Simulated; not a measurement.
# Sr4Pb2CdS9, RPBE: a self-consistent calculation at fixed positions

Program: an electronic-structure code (development build), plane waves with its own PAW datasets. The cell is a known structure type with other elements put in, at an estimated volume, with no exact symmetry. It was generated, and needn't be a real material.

## Input

Lengths are in Å, energies in eV and positions fractional. Keys for the starting density, mixing and convergence are left out.

```yaml
crystal:
  lattice:
    - [-0.00691482, 4.02529892, -0.00599144]
    - [6.62893663, -2.02398998, 0.02425327]
    - [2.56758823, 0.0178206, -15.02281366]
  atoms:
    - { symbol: Sr, position: [0.76348, 0.498009, 0.875661] }
    - { symbol: Sr, position: [0.253497, 0.504196, 0.122583] }
    - { symbol: Sr, position: [0.34256, 0.694899, 0.562831] }
    - { symbol: Sr, position: [0.665344, 0.313704, 0.433264] }
    - { symbol: Pb, position: [0.049067, 0.099721, 0.684303] }
    - { symbol: Pb, position: [0.955742, 0.913149, 0.312678] }
    - { symbol: Cd, position: [0.993923, 0.999988, 0.998657] }
    - { symbol: S, position: [0.646522, 0.279224, 0.037528] }
    - { symbol: S, position: [0.365981, 0.722351, 0.960415] }
    - { symbol: S, position: [0.110777, 0.23041, 0.84415] }
    - { symbol: S, position: [0.904579, 0.773842, 0.157004] }
    - { symbol: S, position: [0.997764, 0.993736, 0.498904] }
    - { symbol: S, position: [0.707059, 0.412137, 0.611245] }
    - { symbol: S, position: [0.296799, 0.579412, 0.385244] }
    - { symbol: S, position: [0.417393, 0.825229, 0.725443] }
    - { symbol: S, position: [0.604882, 0.181299, 0.27079] }
kpoints:
  mp_grid: { grid: [5, 3, 2], shift: [0.0, 0.0, 0.0] }
magnetization:
  spin_polarized: false
scf:
  occupations: { method: fermi_dirac }
  lower_state_search: "off"
hamiltonian:
  pseudopotentials: { kind: paw }
  xc: rpbe
basis:
  ecutwfc: 420
```

## Result

- Free energy: -54474.4515 eV per cell, -3404.6532 eV per atom (its zero depends on the PAW datasets)
- Energy extrapolated to zero smearing: -54474.2939 eV per cell
- Valence electrons: 142
- k-points at the start of the run: 16
- Spin: not polarised

Electrons near each atom are the smooth valence density's integral over a sphere (radii in Å: Sr 1.40, Pb 1.40, Cd 1.40, S 1.32). The spheres may overlap, only waves up to 11 Å⁻¹ are summed, and the values aren't ionic charges.

| Atom | Electrons |
|---|---|
| Sr 1 | 8.16 |
| Sr 2 | 8.15 |
| Sr 3 | 8.18 |
| Sr 4 | 8.20 |
| Pb 5 | 11.85 |
| Pb 6 | 11.86 |
| Cd 7 | 18.58 |
| S 8 | 5.30 |
| S 9 | 5.30 |
| S 10 | 5.33 |
| S 11 | 5.32 |
| S 12 | 5.34 |
| S 13 | 5.35 |
| S 14 | 5.36 |
| S 15 | 5.27 |
| S 16 | 5.29 |

Long-wave Fourier components of the smooth valence density, as its integral over the cell times exp(-iG·r), in electrons:

| h k l | d, Å | Re | Im |
|---|---|---|---|
| 0 0 1 | 15.031 | 6.53 | -0.18 |
| 0 0 2 | 7.516 | 15.7 | 0.32 |
| 0 1 0 | 6.534 | 15.9 | -0.65 |
| 0 1 1 | 6.391 | 10.8 | 0.12 |
| 0 1 -1 | 5.660 | -2.01 | 0.19 |
| 0 1 2 | 5.392 | 1.65 | 0.45 |
| 0 0 3 | 5.010 | 24.1 | 1.07 |
| 0 1 -2 | 4.571 | -4.46 | 1.00 |
| 0 1 3 | 4.337 | 24.6 | 0.02 |
| 1 -1 0 | 3.851 | 20.9 | 1.33 |
| 1 0 0 | 3.843 | 23.4 | 0.87 |
| 1 -1 -1 | 3.772 | 16.2 | 0.67 |
| 1 0 1 | 3.770 | 16.8 | 0.36 |
| 0 0 4 | 3.758 | 3.67 | 0.46 |

This state isn't known to be the ground state.
